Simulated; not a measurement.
# Nd4S8Cu4, PBE: a self-consistent calculation at fixed positions

Program: an electronic-structure code (development build), plane waves with its own PAW datasets. The cell is strained, with displaced atoms. It was generated, and needn't be a real material.

## Input

Lengths are in Å, energies in eV and positions fractional. Keys for the starting density, mixing and convergence are left out.

```yaml
crystal:
  lattice:
    - [6.712664, -0.147051, 0.024192]
    - [-0.161837, 7.439538, 0.162456]
    - [-1.018576, 0.175728, 6.862848]
  atoms:
    - { symbol: Nd, position: [0.796301, 0.074091, 0.221184] }
    - { symbol: Nd, position: [0.218935, 0.545838, 0.307292] }
    - { symbol: Nd, position: [0.199118, 0.961119, 0.798335] }
    - { symbol: Nd, position: [0.803836, 0.470149, 0.685482] }
    - { symbol: S, position: [0.442677, 0.620253, 0.751012] }
    - { symbol: S, position: [0.597977, 0.118889, 0.776561] }
    - { symbol: S, position: [0.580004, 0.393944, 0.268732] }
    - { symbol: S, position: [0.40074, 0.890948, 0.234474] }
    - { symbol: Cu, position: [0.438113, 0.161086, 0.410927] }
    - { symbol: Cu, position: [0.616146, 0.649766, 0.038366] }
    - { symbol: Cu, position: [0.582456, 0.849058, 0.537736] }
    - { symbol: Cu, position: [0.414472, 0.362418, 0.94419] }
    - { symbol: S, position: [0.084906, 0.232772, 0.51371] }
    - { symbol: S, position: [0.930334, 0.721861, 0.010435] }
    - { symbol: S, position: [0.88938, 0.769198, 0.509797] }
    - { symbol: S, position: [0.082647, 0.274704, 0.01852] }
kpoints:
  mp_grid: { grid: [3, 3, 3], shift: [0.5, 0.5, 0.0] }
magnetization:
  spin_polarized: false
scf:
  occupations: { method: fermi_dirac }
  lower_state_search: "off"
hamiltonian:
  pseudopotentials: { kind: paw }
  xc: pbe
basis:
  ecutwfc: 420
```

## Result

- Free energy: -63054.9270 eV per cell, -3940.9329 eV per atom (its zero depends on the PAW datasets)
- Energy extrapolated to zero smearing: -63053.6085 eV per cell
- Valence electrons: 180
- k-points at the start of the run: 14
- Spin: not polarised

Electrons near each atom are the smooth valence density's integral over a sphere (radii in Å: Nd 1.40, S 1.32, Cu 1.40). The spheres may overlap, only waves up to 11 Å⁻¹ are summed, and the values aren't ionic charges.

| Atom | Electrons |
|---|---|
| Nd 1 | 11.45 |
| Nd 2 | 11.48 |
| Nd 3 | 11.41 |
| Nd 4 | 11.51 |
| S 5 | 5.49 |
| S 6 | 5.27 |
| S 7 | 5.50 |
| S 8 | 5.37 |
| Cu 9 | 18.58 |
| Cu 10 | 18.78 |
| Cu 11 | 18.71 |
| Cu 12 | 18.56 |
| S 13 | 5.36 |
| S 14 | 5.40 |
| S 15 | 5.47 |
| S 16 | 5.33 |

Long-wave Fourier components of the smooth valence density, as its integral over the cell times exp(-iG·r), in electrons:

| h k l | d, Å | Re | Im |
|---|---|---|---|
| 0 1 0 | 7.429 | -3.75 | -1.04 |
| 0 0 1 | 6.861 | -0.69 | -4.13 |
| 1 0 0 | 6.640 | -47.6 | 5.47 |
| 0 1 1 | 5.156 | -32.5 | -3.49 |
| 1 0 -1 | 5.151 | 1.99 | -6.26 |
| 1 -1 0 | 5.044 | 21.0 | -1.70 |
| 0 1 -1 | 4.933 | -21.1 | 2.99 |
| 1 1 0 | 4.863 | -19.7 | 0.49 |
| 1 0 1 | 4.465 | 0.64 | 1.55 |
| 1 -1 -1 | 4.361 | 16.9 | -9.97 |
| 1 1 -1 | 4.115 | 5.89 | -3.74 |
| 1 1 1 | 3.834 | 47.6 | -0.55 |
| 1 -1 1 | 3.820 | 46.8 | 0.12 |
| 0 2 0 | 3.714 | -4.49 | -3.14 |

This state isn't known to be the ground state.
